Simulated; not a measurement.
# V4Co4Si4, r2SCAN: a self-consistent calculation at fixed positions

Program: an electronic-structure code (development build), plane waves with its own PAW datasets. The cell is a slab in vacuum. It was generated, and needn't be a real material.

## Input

Lengths are in Å, energies in eV and positions fractional. Keys for the starting density, mixing and convergence are left out.

```yaml
crystal:
  lattice:
    - [7.099604, 0.0, 0.0]
    - [-0.012295, 6.96918, 0.0]
    - [0.0, 0.0, 15.356086]
  atoms:
    - { symbol: V, position: [0.864745, 0.837289, 0.116391] }
    - { symbol: V, position: [0.366922, 0.303115, 0.103246] }
    - { symbol: V, position: [0.493864, 0.694899, 0.029042] }
    - { symbol: V, position: [0.951922, 0.199822, 0.003224] }
    - { symbol: Co, position: [0.910503, 0.428182, 0.14663] }
    - { symbol: Co, position: [0.242612, 0.944158, 0.079014] }
    - { symbol: Co, position: [0.553705, 0.009297, 0.045742] }
    - { symbol: Co, position: [0.617429, 0.544511, 0.197879] }
    - { symbol: Si, position: [0.07836, 0.129106, 0.179717] }
    - { symbol: Si, position: [0.133038, 0.627649, 0.068957] }
    - { symbol: Si, position: [0.683497, 0.338356, 0.063025] }
    - { symbol: Si, position: [0.495135, 0.884694, 0.16057] }
kpoints:
  mp_grid: { grid: [3, 3, 1], shift: [0.5, 0.0, 0.0] }
magnetization:
  spin_polarized: false
scf:
  occupations: { method: fermi_dirac }
  lower_state_search: "off"
hamiltonian:
  pseudopotentials: { kind: paw }
  xc: r2scan
basis:
  ecutwfc: 500
```

## Result

- Free energy: -34734.3538 eV per cell, -2894.5295 eV per atom (its zero depends on the PAW datasets)
- Energy extrapolated to zero smearing: -34733.9802 eV per cell
- Valence electrons: 136
- k-points at the start of the run: 5
- Spin: not polarised

Electrons near each atom are the smooth valence density's integral over a sphere (radii in Å: V 1.40, Co 1.39, Si 1.40). The spheres may overlap, only waves up to 11 Å⁻¹ are summed, and the values aren't ionic charges.

| Atom | Electrons |
|---|---|
| V 1 | 11.76 |
| V 2 | 11.92 |
| V 3 | 12.04 |
| V 4 | 11.75 |
| Co 5 | 16.75 |
| Co 6 | 17.00 |
| Co 7 | 17.12 |
| Co 8 | 16.28 |
| Si 9 | 3.16 |
| Si 10 | 3.24 |
| Si 11 | 3.75 |
| Si 12 | 3.79 |

Long-wave Fourier components of the smooth valence density, as its integral over the cell times exp(-iG·r), in electrons:

| h k l | d, Å | Re | Im |
|---|---|---|---|
| 0 0 1 | 15.356 | 102 | -70.6 |
| 0 0 2 | 7.678 | 33.9 | -86.5 |
| 1 0 0 | 7.100 | -12.9 | 10.6 |
| 0 1 0 | 6.969 | 4.00 | 0.28 |
| 1 0 1 | 6.444 | 0.04 | 7.50 |
| 1 0 -1 | 6.444 | -20.2 | -3.26 |
| 0 1 1 | 6.346 | 16.9 | 9.92 |
| 0 1 -1 | 6.346 | 12.4 | -11.4 |
| 1 0 2 | 5.213 | -3.58 | -6.59 |
| 1 0 -2 | 5.213 | -10.9 | -16.5 |
| 0 1 2 | 5.160 | 33.7 | -1.78 |
| 0 1 -2 | 5.160 | 28.8 | -1.98 |
| 0 0 3 | 5.119 | -9.13 | -54.3 |
| 1 -1 0 | 4.978 | -0.38 | -3.42 |

This state isn't known to be the ground state.
